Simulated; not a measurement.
# In3, PBE: a self-consistent calculation at fixed positions

Program: an electronic-structure code (development build), plane waves with its own PAW datasets. The cell is a crystal's, with a point defect. It was generated, and needn't be a real material.

## Input

Lengths are in Å, energies in eV and positions fractional. Keys for the starting density, mixing and convergence are left out.

```yaml
crystal:
  lattice:
    - [4.509403, 4.2e-05, -0.11565]
    - [4.2e-05, 4.592307, -0.077893]
    - [-0.11565, -0.077893, 4.594847]
  atoms:
    - { symbol: In, position: [0.951103, 0.500337, 0.398665] }
    - { symbol: In, position: [0.469031, 0.082261, 0.533989] }
    - { symbol: In, position: [0.51924, 0.562665, 0.959353] }
kpoints:
  mp_grid: { grid: [4, 4, 4], shift: [0.5, 0.0, 0.5] }
magnetization:
  spin_polarized: false
scf:
  occupations: { method: fermi_dirac }
  lower_state_search: "off"
hamiltonian:
  pseudopotentials: { kind: paw }
  xc: pbe
basis:
  ecutwfc: 420
```

## Result

- Free energy: -16792.9499 eV per cell, -5597.6500 eV per atom (its zero depends on the PAW datasets)
- Energy extrapolated to zero smearing: -16792.9149 eV per cell
- Valence electrons: 39
- k-points at the start of the run: 32
- Spin: not polarised

Electrons near each atom are the smooth valence density's integral over a sphere (radii in Å: In 1.40). The spheres may overlap, only waves up to 11 Å⁻¹ are summed, and the values aren't ionic charges.

| Atom | Electrons |
|---|---|
| In 1 | 11.41 |
| In 2 | 11.38 |
| In 3 | 11.42 |

Long-wave Fourier components of the smooth valence density, as its integral over the cell times exp(-iG·r), in electrons:

| h k l | d, Å | Re | Im |
|---|---|---|---|
| 0 1 0 | 4.590 | -10.5 | -1.08 |
| 0 0 1 | 4.588 | -8.10 | -1.30 |
| 1 0 0 | 4.505 | -10.1 | 2.27 |
| 0 1 -1 | 3.302 | -7.71 | 2.49 |
| 1 0 -1 | 3.300 | -7.76 | 8.85 |
| 1 -1 0 | 3.217 | -5.92 | -5.50 |
| 1 1 0 | 3.213 | -8.18 | -3.81 |
| 0 1 1 | 3.192 | -7.32 | 11.1 |
| 1 0 1 | 3.136 | -4.46 | -7.50 |
| 1 1 -1 | 2.709 | 18.2 | -7.73 |
| 1 -1 -1 | 2.650 | 17.1 | 3.28 |
| 1 -1 1 | 2.619 | 15.3 | 11.8 |
| 1 1 1 | 2.561 | 15.5 | 0.28 |
| 0 2 0 | 2.295 | 12.6 | -8.91 |

This state isn't known to be the ground state.
